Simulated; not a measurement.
# Ni6Si6Ca3, r2SCAN: a self-consistent calculation at fixed positions

Program: an electronic-structure code (development build), plane waves with its own PAW datasets. The cell is a slab in vacuum. It was generated, and needn't be a real material.

## Input

Lengths are in Å, energies in eV and positions fractional. Keys for the starting density, mixing and convergence are left out.

```yaml
crystal:
  lattice:
    - [5.707876, 0.0, 0.0]
    - [-1.368155, 3.768902, 0.0]
    - [0.0, 0.0, 26.91470134]
  atoms:
    - { symbol: Ni, position: [0.602247, 0.842914, 0.33421037] }
    - { symbol: Ni, position: [0.883539, 0.9593, 0.4673668] }
    - { symbol: Ni, position: [0.183296, 0.107094, 0.60197641] }
    - { symbol: Ni, position: [0.739372, 0.356934, 0.39744965] }
    - { symbol: Ni, position: [0.003946, 0.497438, 0.53014565] }
    - { symbol: Ni, position: [0.321411, 0.65944, 0.66647638] }
    - { symbol: Si, position: [0.532033, 0.770268, 0.41175728] }
    - { symbol: Si, position: [0.778657, 0.895346, 0.55034499] }
    - { symbol: Si, position: [0.143692, 0.101894, 0.68418747] }
    - { symbol: Si, position: [0.754929, 0.357421, 0.31581253] }
    - { symbol: Si, position: [0.088192, 0.540168, 0.45091782] }
    - { symbol: Si, position: [0.370743, 0.684191, 0.58167413] }
    - { symbol: Ca, position: [0.150836, 0.102034, 0.36397493] }
    - { symbol: Ca, position: [0.44814, 0.23556, 0.50229259] }
    - { symbol: Ca, position: [0.751726, 0.417637, 0.63902522] }
kpoints:
  mp_grid: { grid: [4, 5, 1], shift: [0.5, 0.0, 0.0] }
magnetization:
  spin_polarized: false
scf:
  occupations: { method: fermi_dirac }
  lower_state_search: "off"
hamiltonian:
  pseudopotentials: { kind: paw }
  xc: r2scan
efield:
  axis: 3
  dipole_correction: true
basis:
  ecutwfc: 500
```

## Result

- Free energy: -44375.4600 eV per cell, -2958.3640 eV per atom (its zero depends on the PAW datasets)
- Energy extrapolated to zero smearing: -44375.3064 eV per cell
- Valence electrons: 162
- k-points at the start of the run: 10
- Spin: not polarised

Electrons near each atom are the smooth valence density's integral over a sphere (radii in Å: Ni 1.38, Si 1.40, Ca 1.40). The spheres may overlap, only waves up to 11 Å⁻¹ are summed, and the values aren't ionic charges.

| Atom | Electrons |
|---|---|
| Ni 1 | 18.04 |
| Ni 2 | 17.90 |
| Ni 3 | 17.87 |
| Ni 4 | 18.00 |
| Ni 5 | 17.90 |
| Ni 6 | 17.77 |
| Si 7 | 3.72 |
| Si 8 | 3.58 |
| Si 9 | 3.41 |
| Si 10 | 3.65 |
| Si 11 | 3.69 |
| Si 12 | 3.72 |
| Ca 13 | 8.43 |
| Ca 14 | 8.54 |
| Ca 15 | 8.42 |

Long-wave Fourier components of the smooth valence density, as its integral over the cell times exp(-iG·r), in electrons:

| h k l | d, Å | Re | Im |
|---|---|---|---|
| 0 0 1 | 26.915 | -122 | -0.13 |
| 0 0 2 | 13.457 | 36.4 | 0.50 |
| 0 0 3 | 8.972 | 27.0 | -0.81 |
| 0 0 4 | 6.729 | -31.5 | 0.49 |
| 0 0 5 | 5.383 | -2.97 | 0.57 |
| 1 0 0 | 5.365 | 11.1 | 6.30 |
| 1 0 1 | 5.262 | 18.5 | 0.87 |
| 1 0 -1 | 5.262 | -53.1 | -15.7 |
| 1 0 2 | 4.984 | -16.1 | -0.80 |
| 1 0 -2 | 4.984 | 73.1 | 19.2 |
| 1 0 3 | 4.605 | -4.20 | -3.51 |
| 1 0 -3 | 4.605 | -56.1 | -14.0 |
| 0 0 6 | 4.486 | 31.1 | -1.69 |
| 1 0 4 | 4.195 | 13.5 | 5.23 |

This state isn't known to be the ground state.
